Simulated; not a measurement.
# KIn3Ga2Te8, PBE: a self-consistent calculation at fixed positions

Program: an electronic-structure code (development build), plane waves with its own PAW datasets. The cell is a known structure type with other elements put in, then strained and with its atoms displaced. It was generated, and needn't be a real material.

## Input

Lengths are in Å, energies in eV and positions fractional. Keys for the starting density, mixing and convergence are left out.

```yaml
crystal:
  lattice:
    - [4.113347, 7.313132, -0.04529]
    - [-4.157329, 7.338525, -0.069434]
    - [0.019443, -0.05334, 6.666998]
  atoms:
    - { symbol: K, position: [0.999998, 0.993948, 0.50324] }
    - { symbol: In, position: [0.489417, 0.502867, 0.998541] }
    - { symbol: In, position: [0.995443, 0.501462, 0.99016] }
    - { symbol: In, position: [0.500281, 0.999353, 0.002224] }
    - { symbol: Ga, position: [0.664254, 0.664794, 0.594554] }
    - { symbol: Ga, position: [0.336601, 0.33607, 0.403917] }
    - { symbol: Te, position: [0.662312, 0.671091, 0.233558] }
    - { symbol: Te, position: [0.32649, 0.335928, 0.771216] }
    - { symbol: Te, position: [0.82979, 0.352991, 0.759639] }
    - { symbol: Te, position: [0.821926, 0.817516, 0.760479] }
    - { symbol: Te, position: [0.354258, 0.821376, 0.758049] }
    - { symbol: Te, position: [0.176468, 0.64414, 0.236557] }
    - { symbol: Te, position: [0.640987, 0.17709, 0.242526] }
    - { symbol: Te, position: [0.178605, 0.179009, 0.236854] }
kpoints:
  mp_grid: { grid: [3, 3, 3], shift: [0.0, 0.0, 0.0] }
magnetization:
  spin_polarized: false
scf:
  occupations: { method: fermi_dirac }
  lower_state_search: "off"
hamiltonian:
  pseudopotentials: { kind: paw }
  xc: pbe
basis:
  ecutwfc: 420
```

## Result

- Free energy: -81738.9944 eV per cell, -5838.4996 eV per atom (its zero depends on the PAW datasets)
- Energy extrapolated to zero smearing: -81738.9896 eV per cell
- Valence electrons: 202
- k-points at the start of the run: 14
- Spin: not polarised

Electrons near each atom are the smooth valence density's integral over a sphere (radii in Å: K 1.40, In 1.40, Ga 1.40, Te 1.40). The spheres may overlap, only waves up to 11 Å⁻¹ are summed, and the values aren't ionic charges.

| Atom | Electrons |
|---|---|
| K 1 | 7.99 |
| In 2 | 11.51 |
| In 3 | 11.56 |
| In 4 | 11.53 |
| Ga 5 | 12.44 |
| Ga 6 | 12.43 |
| Te 7 | 14.31 |
| Te 8 | 14.31 |
| Te 9 | 14.29 |
| Te 10 | 14.30 |
| Te 11 | 14.29 |
| Te 12 | 14.30 |
| Te 13 | 14.30 |
| Te 14 | 14.27 |

Long-wave Fourier components of the smooth valence density, as its integral over the cell times exp(-iG·r), in electrons:

| h k l | d, Å | Re | Im |
|---|---|---|---|
| 1 1 0 | 7.325 | -23.4 | 0.40 |
| 0 1 0 | 7.221 | -23.0 | 1.04 |
| 1 0 0 | 7.184 | -22.2 | -1.43 |
| 0 0 1 | 6.666 | 15.5 | 0.67 |
| 1 1 -1 | 4.970 | -25.8 | 0.89 |
| 0 1 -1 | 4.930 | 5.41 | 1.08 |
| 1 0 -1 | 4.893 | 5.78 | -3.84 |
| 1 1 1 | 4.892 | 5.60 | -0.11 |
| 1 0 1 | 4.880 | -22.6 | 1.14 |
| 0 1 1 | 4.867 | -23.7 | -1.54 |
| 1 2 0 | 4.216 | 19.2 | 0.02 |
| 2 1 0 | 4.194 | 19.1 | -2.03 |
| 1 -1 0 | 4.135 | 18.6 | 1.74 |
| 2 2 0 | 3.663 | -21.8 | 1.20 |

This state isn't known to be the ground state.
